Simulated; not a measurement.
# TmSi2, a composed functional: a self-consistent calculation at fixed positions

Program: an electronic-structure code (development build), plane waves with its own PAW datasets. The cell is a known structure type with other elements put in, at an estimated volume. It was generated, and needn't be a real material.

## Input

Lengths are in Å, energies in eV and positions fractional. Keys for the starting density, mixing and convergence are left out.

```yaml
crystal:
  lattice:
    - [1.883447, 3.262223, 0.0]
    - [-1.883447, 3.262223, 0.0]
    - [0.0, 0.0, 3.983028]
  atoms:
    - { symbol: Tm, position: [0.0, 0.0, 0.0] }
    - { symbol: Si, position: [0.3333, 0.3334, 0.5] }
    - { symbol: Si, position: [0.6666, 0.6667, 0.5] }
kpoints:
  mp_grid: { grid: [6, 6, 5], shift: [0.0, 0.0, 0.5] }
magnetization:
  spin_polarized: false
scf:
  occupations: { method: fermi_dirac }
  lower_state_search: standard
hamiltonian:
  pseudopotentials: { kind: paw }
  xc: { exchange: r2scan, correlation: pbesol }
basis:
  ecutwfc: 500
```

## Result

- Free energy: -14217.3251 eV per cell, -4739.1084 eV per atom (its zero depends on the PAW datasets)
- Energy extrapolated to zero smearing: -14217.2100 eV per cell
- Valence electrons: 31
- k-points at the start of the run: 39
- Spin: not polarised

Electrons near each atom are the smooth valence density's integral over a sphere (radii in Å: Tm 1.40, Si 1.40). The spheres may overlap, only waves up to 11 Å⁻¹ are summed, and the values aren't ionic charges.

| Atom | Electrons |
|---|---|
| Tm 1 | 21.10 |
| Si 2 | 4.12 |
| Si 3 | 4.12 |

Long-wave Fourier components of the smooth valence density, as its integral over the cell times exp(-iG·r), in electrons:

| h k l | d, Å | Re | Im |
|---|---|---|---|
| 0 0 1 | 3.983 | 14.2 | 0.00 |
| 0 1 0 | 3.262 | 15.1 | 0.00 |
| 1 0 0 | 3.262 | 15.1 | 0.00 |
| 1 1 0 | 3.262 | 15.1 | 0.00 |
| 0 1 1 | 2.524 | 14.7 | 0.00 |
| 0 1 -1 | 2.524 | 14.7 | 0.00 |
| 1 0 1 | 2.524 | 14.7 | 0.00 |
| 1 0 -1 | 2.524 | 14.7 | 0.00 |
| 1 1 1 | 2.524 | 14.7 | 0.00 |
| 1 1 -1 | 2.524 | 14.7 | 0.00 |
| 0 0 2 | 1.992 | 11.6 | 0.00 |
| 1 -1 0 | 1.883 | 10.7 | 0.00 |
| 1 2 0 | 1.883 | 10.7 | 0.00 |
| 2 1 0 | 1.883 | 10.7 | 0.00 |

This state isn't known to be the ground state.
